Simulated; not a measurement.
# CdNi3N, PBE: a self-consistent calculation at fixed positions

Program: an electronic-structure code (development build), plane waves with its own PAW datasets. The cell matches entry 1563188 of the Crystallography Open Database, at 0.986 times its volume per atom.

## Input

Lengths are in Å, energies in eV and positions fractional. Keys for the starting density, mixing and convergence are left out.

```yaml
crystal:
  lattice:
    - [3.830078, 0.0, 0.0]
    - [0.0, 3.830078, 0.0]
    - [0.0, 0.0, 3.830078]
  atoms:
    - { symbol: Cd, position: [0.0, 0.0, 0.0] }
    - { symbol: Ni, position: [0.0, 0.5, 0.5] }
    - { symbol: Ni, position: [0.5, 0.0, 0.5] }
    - { symbol: Ni, position: [0.5, 0.5, 0.0] }
    - { symbol: "N", position: [0.5, 0.5, 0.5] }
kpoints:
  mp_grid: { grid: [5, 5, 5], shift: [0.0, 0.0, 0.0] }
magnetization:
  spin_polarized: false
scf:
  occupations: { method: fermi_dirac }
  lower_state_search: "off"
hamiltonian:
  pseudopotentials: { kind: paw }
  xc: pbe
basis:
  ecutwfc: 420
```

## Result

- Free energy: -26157.9437 eV per cell, -5231.5887 eV per atom (its zero depends on the PAW datasets)
- Energy extrapolated to zero smearing: -26157.8908 eV per cell
- Valence electrons: 79
- k-points at the start of the run: 10
- Spin: not polarised

Electrons near each atom are the smooth valence density's integral over a sphere (radii in Å: Cd 1.40, Ni 1.38, N 1.02). The spheres may overlap, only waves up to 11 Å⁻¹ are summed, and the values aren't ionic charges.

| Atom | Electrons |
|---|---|
| Cd 1 | 19.10 |
| Ni 2 | 18.19 |
| Ni 3 | 18.19 |
| Ni 4 | 18.19 |
| N 5 | 5.08 |

Long-wave Fourier components of the smooth valence density, as its integral over the cell times exp(-iG·r), in electrons:

| h k l | d, Å | Re | Im |
|---|---|---|---|
| 0 0 1 | 3.830 | -3.40 | 0.00 |
| 0 1 0 | 3.830 | -3.40 | 0.00 |
| 1 0 0 | 3.830 | -3.40 | 0.00 |
| 0 1 1 | 2.708 | 2.54 | 0.00 |
| 0 1 -1 | 2.708 | 2.54 | 0.00 |
| 1 0 1 | 2.708 | 2.54 | 0.00 |
| 1 0 -1 | 2.708 | 2.54 | 0.00 |
| 1 1 0 | 2.708 | 2.54 | 0.00 |
| 1 -1 0 | 2.708 | 2.54 | 0.00 |
| 1 1 1 | 2.211 | 41.9 | 0.00 |
| 1 1 -1 | 2.211 | 41.9 | 0.00 |
| 1 -1 1 | 2.211 | 41.9 | 0.00 |
| 1 -1 -1 | 2.211 | 41.9 | 0.00 |
| 0 0 2 | 1.915 | 40.9 | 0.00 |

This state isn't known to be the ground state.
